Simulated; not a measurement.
# AuY, PBE: a self-consistent calculation at fixed positions

Program: an electronic-structure code (development build), plane waves with its own PAW datasets. The system is an isolated atom, molecule or cluster in a periodic box.

## Input

Lengths are in Å, energies in eV and positions fractional. Keys for the starting density, mixing and convergence are left out.

```yaml
crystal:
  lattice:
    - [11.412879, 0.0, 0.0]
    - [0.0, 11.905608, 0.0]
    - [0.0, 0.0, 10.767113]
  atoms:
    - { symbol: Au, position: [0.323199, 0.536237, 0.387801] }
    - { symbol: "Y", position: [0.553727, 0.632398, 0.374551] }
kpoints:
  mp_grid: { grid: [1, 1, 1], shift: [0.0, 0.0, 0.0] }
magnetization:
  spin_polarized: false
scf:
  occupations: { method: fermi_dirac }
  lower_state_search: "off"
hamiltonian:
  pseudopotentials: { kind: paw }
  xc: pbe
basis:
  ecutwfc: 420
```

## Result

- Free energy: -16993.8699 eV per cell, -8496.9350 eV per atom (its zero depends on the PAW datasets)
- Energy extrapolated to zero smearing: -16993.8332 eV per cell
- Valence electrons: 30
- k-points at the start of the run: 1
- Spin: not polarised

Electrons near each atom are the smooth valence density's integral over a sphere (radii in Å: Au 1.40, Y 1.40). The spheres may overlap, only waves up to 11 Å⁻¹ are summed, and the values aren't ionic charges.

| Atom | Electrons |
|---|---|
| Au 1 | 17.71 |
| Y 2 | 8.57 |

Long-wave Fourier components of the smooth valence density, as its integral over the cell times exp(-iG·r), in electrons:

| h k l | d, Å | Re | Im |
|---|---|---|---|
| 0 1 0 | 11.906 | -24.8 | 11.6 |
| 1 0 0 | 11.413 | -17.7 | -13.3 |
| 0 0 1 | 10.767 | -21.0 | -18.9 |
| 1 1 0 | 8.239 | 15.1 | 5.14 |
| 1 -1 0 | 8.239 | 12.4 | 21.9 |
| 0 1 1 | 7.986 | 25.1 | 7.76 |
| 0 1 -1 | 7.986 | 10.1 | -23.6 |
| 1 0 1 | 7.832 | 4.06 | 21.3 |
| 1 0 -1 | 7.832 | 20.4 | -1.39 |
| 1 1 1 | 6.543 | -7.92 | -14.0 |
| 1 1 -1 | 6.543 | -13.7 | 5.16 |
| 1 -1 1 | 6.543 | 5.33 | -23.6 |
| 1 -1 -1 | 6.543 | -22.2 | -7.63 |
| 0 2 0 | 5.953 | 14.3 | -15.8 |

This state isn't known to be the ground state.
